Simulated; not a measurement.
# LuTe2K, a composed functional: a self-consistent calculation at fixed positions

Program: an electronic-structure code (development build), plane waves with its own PAW datasets. The cell is a known structure type with other elements put in, then strained and with its atoms displaced. It was generated, and needn't be a real material.

## Input

Lengths are in Å, energies in eV and positions fractional. Keys for the starting density, mixing and convergence are left out.

```yaml
crystal:
  lattice:
    - [2.344192, 3.939629, -0.052277]
    - [-2.13774, 3.820434, -0.033724]
    - [-0.10183, -2.675037, 8.234569]
  atoms:
    - { symbol: Lu, position: [0.916147, 0.028529, 0.996245] }
    - { symbol: Te, position: [0.288545, 0.250354, 0.801687] }
    - { symbol: Te, position: [0.715405, 0.736352, 0.200499] }
    - { symbol: K, position: [0.48219, 0.527504, 0.509533] }
kpoints:
  mp_grid: { grid: [5, 5, 3], shift: [0.5, 0.0, 0.0] }
magnetization:
  spin_polarized: false
scf:
  occupations: { method: fermi_dirac, width: 0.0759 }
  lower_state_search: "off"
hamiltonian:
  pseudopotentials: { kind: paw }
  xc: { exchange: { rpw86: 0.27, b88: 0.73 }, correlation: lyp }
basis:
  ecutwfc: 420
```

## Result

- Free energy: -30328.6732 eV per cell, -7582.1683 eV per atom (its zero depends on the PAW datasets)
- Energy extrapolated to zero smearing: -30328.6732 eV per cell
- Valence electrons: 66
- k-points at the start of the run: 38
- Spin: not polarised

Electrons near each atom are the smooth valence density's integral over a sphere (radii in Å: Lu 1.40, Te 1.40, K 1.40). The spheres may overlap, only waves up to 11 Å⁻¹ are summed, and the values aren't ionic charges.

| Atom | Electrons |
|---|---|
| Lu 1 | 22.82 |
| Te 2 | 14.31 |
| Te 3 | 14.26 |
| K 4 | 7.83 |

Long-wave Fourier components of the smooth valence density, as its integral over the cell times exp(-iG·r), in electrons:

| h k l | d, Å | Re | Im |
|---|---|---|---|
| 0 0 1 | 8.204 | 24.6 | 0.95 |
| 0 0 2 | 4.102 | 6.92 | 0.43 |
| 1 0 0 | 3.908 | 5.46 | 9.18 |
| 1 1 -1 | 3.841 | 11.3 | 6.14 |
| 1 0 -1 | 3.797 | 0.19 | 10.5 |
| 0 1 0 | 3.744 | 11.9 | -2.44 |
| 1 1 0 | 3.674 | 2.39 | 5.51 |
| 0 1 -1 | 3.627 | 3.17 | -5.52 |
| 1 1 -2 | 3.311 | 42.0 | 6.51 |
| 1 0 1 | 3.309 | 38.4 | 9.38 |
| 0 1 1 | 3.221 | 41.6 | -3.34 |
| 1 0 -2 | 3.116 | 2.74 | 6.95 |
| 1 1 1 | 3.014 | 0.40 | 6.64 |
| 0 1 -2 | 3.010 | 1.13 | -4.20 |

This state isn't known to be the ground state.
